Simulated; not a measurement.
# VNi2, PBE: a self-consistent calculation at fixed positions

Program: an electronic-structure code (development build), plane waves with its own PAW datasets. The cell is strained, with displaced atoms. It was generated, and needn't be a real material.

## Input

Lengths are in Å, energies in eV and positions fractional. Keys for the starting density, mixing and convergence are left out.

```yaml
crystal:
  lattice:
    - [0.001612, -0.161015, 3.452515]
    - [2.612918, 0.048995, 0.001162]
    - [1.378801, 4.077047, -1.899009]
  atoms:
    - { symbol: V, position: [0.001783, 0.995795, 0.995286] }
    - { symbol: Ni, position: [0.354929, 0.664358, 0.66509] }
    - { symbol: Ni, position: [0.68208, 0.349276, 0.338453] }
kpoints:
  mp_grid: { grid: [6, 7, 5], shift: [0.0, 0.0, 0.0] }
magnetization:
  spin_polarized: false
scf:
  occupations: { method: gaussian, width: 0.0287 }
  lower_state_search: "off"
hamiltonian:
  pseudopotentials: { kind: paw }
  xc: pbe
basis:
  ecutwfc: 420
```

## Result

- Free energy: -14592.3832 eV per cell, -4864.1277 eV per atom (its zero depends on the PAW datasets)
- Energy extrapolated to zero smearing: -14592.3825 eV per cell
- Valence electrons: 49
- k-points at the start of the run: 106
- Spin: not polarised

Electrons near each atom are the smooth valence density's integral over a sphere (radii in Å: V 1.40, Ni 1.38). The spheres may overlap, only waves up to 11 Å⁻¹ are summed, and the values aren't ionic charges.

| Atom | Electrons |
|---|---|
| V 1 | 12.49 |
| Ni 2 | 17.99 |
| Ni 3 | 17.95 |

Long-wave Fourier components of the smooth valence density, as the integral over the cell of the density times exp(-iG·r), in electrons:

| h k l | d, Å | Re | Im |
|---|---|---|---|
| 0 0 1 | 3.958 | -5.86 | 0.47 |
| 1 0 -1 | 3.266 | -4.25 | 1.02 |
| 1 0 0 | 3.057 | -5.69 | 1.56 |
| 0 1 1 | 2.508 | -3.47 | 0.98 |
| 0 1 0 | 2.453 | -6.35 | 0.76 |
| 1 0 -2 | 2.192 | 28.6 | -2.54 |
| 1 1 0 | 2.084 | 27.2 | -3.33 |
| 1 -1 -1 | 2.077 | 27.2 | -1.73 |
| 1 0 1 | 2.008 | 26.4 | -2.56 |
| 0 0 2 | 1.979 | -4.02 | 0.55 |
| 1 -1 -2 | 1.906 | -6.69 | 0.10 |
| 0 1 2 | 1.892 | 25.0 | -0.84 |
| 1 1 -1 | 1.863 | -4.24 | 1.33 |
| 1 1 1 | 1.825 | -5.40 | 2.01 |

This state isn't known to be the ground state. Spin polarisation was switched off, and a magnetic state may lie much lower.
